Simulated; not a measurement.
# SNa2, PBE: a self-consistent calculation at fixed positions

Program: an electronic-structure code (development build), plane waves with its own PAW datasets. The cell is a known structure type with other elements put in, at an estimated volume. It was generated, and needn't be a real material.

## Input

Lengths are in Å, energies in eV and positions fractional. Keys for the starting density, mixing and convergence are left out.

```yaml
crystal:
  lattice:
    - [0.0, 3.310726, 3.310726]
    - [3.310726, 0.0, 3.310726]
    - [3.310726, 3.310726, 0.0]
  atoms:
    - { symbol: S, position: [0.0, 0.0, 0.0] }
    - { symbol: Na, position: [0.25, 0.25, 0.25] }
    - { symbol: Na, position: [0.75, 0.75, 0.75] }
kpoints:
  mp_grid: { grid: [5, 5, 5], shift: [0.0, 0.0, 0.0] }
magnetization:
  spin_polarized: false
scf:
  occupations: { method: fermi_dirac }
  lower_state_search: "off"
hamiltonian:
  pseudopotentials: { kind: paw }
  xc: pbe
basis:
  ecutwfc: 420
```

## Result

- Free energy: -3878.1389 eV per cell, -1292.7130 eV per atom (its zero depends on the PAW datasets)
- Energy extrapolated to zero smearing: -3878.1389 eV per cell
- Valence electrons: 24
- k-points at the start of the run: 10
- Spin: not polarised

Electrons near each atom are the smooth valence density's integral over a sphere (radii in Å: S 1.32, Na 1.40). The spheres may overlap, only waves up to 11 Å⁻¹ are summed, and the values aren't ionic charges.

| Atom | Electrons |
|---|---|
| S 1 | 5.29 |
| Na 2 | 8.29 |
| Na 3 | 8.29 |

Long-wave Fourier components of the smooth valence density, as its integral over the cell times exp(-iG·r), in electrons:

| h k l | d, Å | Re | Im |
|---|---|---|---|
| 0 0 1 | 3.823 | 3.85 | 0.00 |
| 0 1 0 | 3.823 | 3.85 | 0.00 |
| 1 0 0 | 3.823 | 3.85 | 0.00 |
| 1 1 1 | 3.823 | 3.85 | 0.00 |
| 0 1 1 | 3.311 | -10.7 | 0.00 |
| 1 0 1 | 3.311 | -10.7 | 0.00 |
| 1 1 0 | 3.311 | -10.7 | 0.00 |
| 0 1 -1 | 2.341 | 13.2 | 0.00 |
| 1 0 -1 | 2.341 | 13.2 | 0.00 |
| 1 1 2 | 2.341 | 13.2 | 0.00 |
| 1 2 1 | 2.341 | 13.2 | 0.00 |
| 1 -1 0 | 2.341 | 13.2 | 0.00 |
| 2 1 1 | 2.341 | 13.2 | 0.00 |
| 1 2 2 | 1.996 | 0.69 | 0.00 |

This state isn't known to be the ground state.
